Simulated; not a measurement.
# IrTi, RPBE +U with spin-orbit coupling: a self-consistent calculation at fixed positions

Program: an electronic-structure code (development build), plane waves with its own PAW datasets. The cell is a known structure type with other elements put in, at an estimated volume. It was generated, and needn't be a real material.

## Input

Lengths are in Å, energies in eV and positions fractional. Keys for the starting density, mixing and convergence are left out.

```yaml
crystal:
  lattice:
    - [3.046322, 0.0, 0.0]
    - [0.0, 3.046322, 0.0]
    - [0.0, 0.0, 3.046322]
  atoms:
    - { symbol: Ir, position: [0.0, 0.0, 0.0] }
    - { symbol: Ti, position: [0.5, 0.5, 0.5] }
kpoints:
  mp_grid: { grid: [6, 6, 6], shift: [0.0, 0.0, 0.0] }
magnetization:
  noncollinear: true
  spin_orbit: true
scf:
  occupations: { method: fermi_dirac }
hamiltonian:
  pseudopotentials: { kind: paw_fr }
  xc: rpbe
  hubbard:
    projectors: all-electron-ortho-atomic
    sites: [{ species: Ir, l: d, u_eff: 6.98 }]
basis:
  ecutwfc: 420
```

## Result

- Free energy: -14480.8951 eV per cell, -7240.4475 eV per atom (its zero depends on the PAW datasets)
- Energy extrapolated to zero smearing: -14480.8557 eV per cell
- Valence electrons: 29
- k-points at the start of the run: 20
- Spin: spinor wavefunctions, with every site's spin moment under 0.01 μB

Electrons near each atom are the smooth valence density's integral over a sphere (radii in Å: Ir 1.40, Ti 1.40). The spheres may overlap, only waves up to 11 Å⁻¹ are summed, and the values aren't ionic charges.

| Atom | Electrons |
|---|---|
| Ir 1 | 16.38 |
| Ti 2 | 11.26 |

Eigenvalues of the Hubbard occupation matrices (spin and orbital together):

- Ir 1 5d: 0.75 0.75 0.75 0.75 0.86 0.86 0.90 0.90 0.90 0.90

Long-wave Fourier components of the smooth valence density, as its integral over the cell times exp(-iG·r), in electrons:

| h k l | d, Å | Re | Im |
|---|---|---|---|
| 0 0 1 | 3.046 | 2.87 | 0.00 |
| 0 1 0 | 3.046 | 2.87 | 0.00 |
| 1 0 0 | 3.046 | 2.87 | 0.00 |
| 0 1 1 | 2.154 | 11.7 | 0.00 |
| 0 1 -1 | 2.154 | 11.7 | 0.00 |
| 1 0 1 | 2.154 | 11.7 | 0.00 |
| 1 0 -1 | 2.154 | 11.7 | 0.00 |
| 1 1 0 | 2.154 | 11.7 | 0.00 |
| 1 -1 0 | 2.154 | 11.7 | 0.00 |
| 1 1 1 | 1.759 | 0.36 | 0.00 |
| 1 1 -1 | 1.759 | 0.36 | 0.00 |
| 1 -1 1 | 1.759 | 0.36 | 0.00 |
| 1 -1 -1 | 1.759 | 0.36 | 0.00 |
| 0 0 2 | 1.523 | 6.08 | 0.00 |

A later search on this cell and these settings reached a lower state, so the state above isn't the ground state.
